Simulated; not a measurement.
# Ba2Zn2S2O2, a composed functional: a self-consistent calculation at fixed positions

Program: an electronic-structure code (development build), plane waves with its own PAW datasets. The cell is strained, with displaced atoms. It was generated, and needn't be a real material.

## Input

Lengths are in Å, energies in eV and positions fractional. Keys for the starting density, mixing and convergence are left out.

```yaml
crystal:
  lattice:
    - [3.894563, 0.036269, -0.047265]
    - [1.888446, -6.260531, 0.116788]
    - [0.072981, 0.133657, -6.00154]
  atoms:
    - { symbol: Ba, position: [0.407533, 0.215538, 0.762271] }
    - { symbol: Ba, position: [0.60191, 0.787532, 0.261545] }
    - { symbol: Zn, position: [0.105173, 0.813984, 0.754322] }
    - { symbol: Zn, position: [0.881781, 0.206245, 0.247214] }
    - { symbol: S, position: [0.690779, 0.603002, 0.750174] }
    - { symbol: S, position: [0.310074, 0.394697, 0.253757] }
    - { symbol: O, position: [0.003232, 0.986672, 0.006668] }
    - { symbol: O, position: [0.982273, 0.995899, 0.507301] }
kpoints:
  mp_grid: { grid: [3, 2, 2], shift: [0, 0, 0] }
magnetization:
  spin_polarized: false
scf:
  occupations: { method: fermi_dirac, width: 0.0591 }
hamiltonian:
  pseudopotentials: { kind: paw }
  xc:
    exchange: pbe
    correlation: pbe
    exx: { coeff: 0.2, omega: 0.289 }
basis:
  ecutwfc: 420
```

## Result

The hybrid ran on the mesh above. Its free energy and density were then corrected to a 5×3×3 mesh, by adding the change that a PBE run showed between the two meshes.

- Free energy: -21493.5221 eV per cell, -2686.6903 eV per atom (its zero depends on the PAW datasets)
- Valence electrons: 68
- k-points at the start of the run: 8
- Spin: not polarised

Electrons near each atom are the smooth valence density's integral over a sphere (radii in Å: Ba 1.40, Zn 1.40, S 1.32, O 0.95). The spheres may overlap, only waves up to 11 Å⁻¹ are summed, and the values aren't ionic charges.

| Atom | Electrons |
|---|---|
| Ba 1 | 7.41 |
| Ba 2 | 7.41 |
| Zn 3 | 12.06 |
| Zn 4 | 11.71 |
| S 5 | 5.46 |
| S 6 | 5.49 |
| O 7 | 5.75 |
| O 8 | 5.70 |

Long-wave Fourier components of the smooth valence density, as the integral over the cell of the density times exp(-iG·r), in electrons:

| h k l | d, Å | Re | Im |
|---|---|---|---|
| 0 1 0 | 6.273 | 13.9 | 0.12 |
| 0 0 1 | 5.996 | 0.39 | 0.04 |
| 0 1 -1 | 4.434 | 12.7 | -1.42 |
| 0 1 1 | 4.242 | -12.4 | 0.67 |
| 1 0 0 | 3.737 | 13.8 | 1.30 |
| 1 1 0 | 3.700 | 17.1 | 0.93 |
| 1 0 1 | 3.224 | 10.3 | -0.57 |
| 1 1 1 | 3.162 | -7.73 | 0.44 |
| 0 2 0 | 3.137 | -9.19 | 2.88 |
| 1 1 -1 | 3.135 | 8.46 | -0.44 |
| 1 0 -1 | 3.122 | -9.58 | -1.29 |
| 0 0 2 | 2.998 | -19.7 | 0.49 |
| 1 -1 0 | 2.875 | 9.75 | -0.79 |
| 0 2 -1 | 2.831 | 2.32 | -1.03 |

This state isn't known to be the ground state.
